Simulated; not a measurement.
# Si2LaZn2, PBE: a self-consistent calculation at fixed positions

Program: an electronic-structure code (development build), plane waves with its own PAW datasets. The cell is a known structure type with other elements put in, then strained and with its atoms displaced. It was generated, and needn't be a real material.

## Input

Lengths are in Å, energies in eV and positions fractional. Keys for the starting density, mixing and convergence are left out.

```yaml
crystal:
  lattice:
    - [7.9e-05, 4.243212, 0.000905]
    - [4.248211, 7.9e-05, -0.003661]
    - [2.128863, 2.12048, -5.471949]
  atoms:
    - { symbol: Si, position: [0.367327, 0.373843, 0.234062] }
    - { symbol: Si, position: [0.61096, 0.61072, 0.788673] }
    - { symbol: La, position: [0.952231, 0.973312, 0.024648] }
    - { symbol: Zn, position: [0.74373, 0.251999, 0.519741] }
    - { symbol: Zn, position: [0.273298, 0.769381, 0.504592] }
kpoints:
  mp_grid: { grid: [5, 5, 4], shift: [0.5, 0.0, 0.5] }
magnetization:
  spin_polarized: false
scf:
  occupations: { method: gaussian, width: 0.2275 }
  lower_state_search: "off"
hamiltonian:
  pseudopotentials: { kind: paw }
  xc: pbe
basis:
  ecutwfc: 420
```

## Result

- Free energy: -14161.8297 eV per cell, -2832.3659 eV per atom (its zero depends on the PAW datasets)
- Energy extrapolated to zero smearing: -14161.8082 eV per cell
- Valence electrons: 43
- k-points at the start of the run: 50
- Spin: not polarised

Electrons near each atom are the smooth valence density's integral over a sphere (radii in Å: Si 1.40, La 1.40, Zn 1.40). The spheres may overlap, only waves up to 11 Å⁻¹ are summed, and the values aren't ionic charges.

| Atom | Electrons |
|---|---|
| Si 1 | 3.39 |
| Si 2 | 3.37 |
| La 3 | 8.23 |
| Zn 4 | 11.29 |
| Zn 5 | 11.30 |

Long-wave Fourier components of the smooth valence density, as its integral over the cell times exp(-iG·r), in electrons:

| h k l | d, Å | Re | Im |
|---|---|---|---|
| 0 0 1 | 5.471 | -12.4 | 0.34 |
| 0 1 1 | 3.962 | 2.63 | 0.18 |
| 0 1 0 | 3.958 | 3.96 | 0.78 |
| 1 0 0 | 3.957 | 1.01 | 1.67 |
| 1 0 1 | 3.955 | 3.52 | 0.77 |
| 1 1 1 | 3.002 | -10.6 | 4.64 |
| 1 -1 0 | 3.002 | -10.8 | 0.34 |
| 0 1 2 | 2.770 | 3.52 | -0.41 |
| 1 0 -1 | 2.766 | 6.25 | 1.68 |
| 1 0 2 | 2.765 | 4.18 | -0.09 |
| 0 1 -1 | 2.765 | 2.49 | 1.19 |
| 0 0 2 | 2.735 | 17.3 | -3.22 |
| 1 -1 -1 | 2.634 | 18.6 | 2.28 |
| 1 1 2 | 2.633 | 18.4 | -3.76 |

This state isn't known to be the ground state.
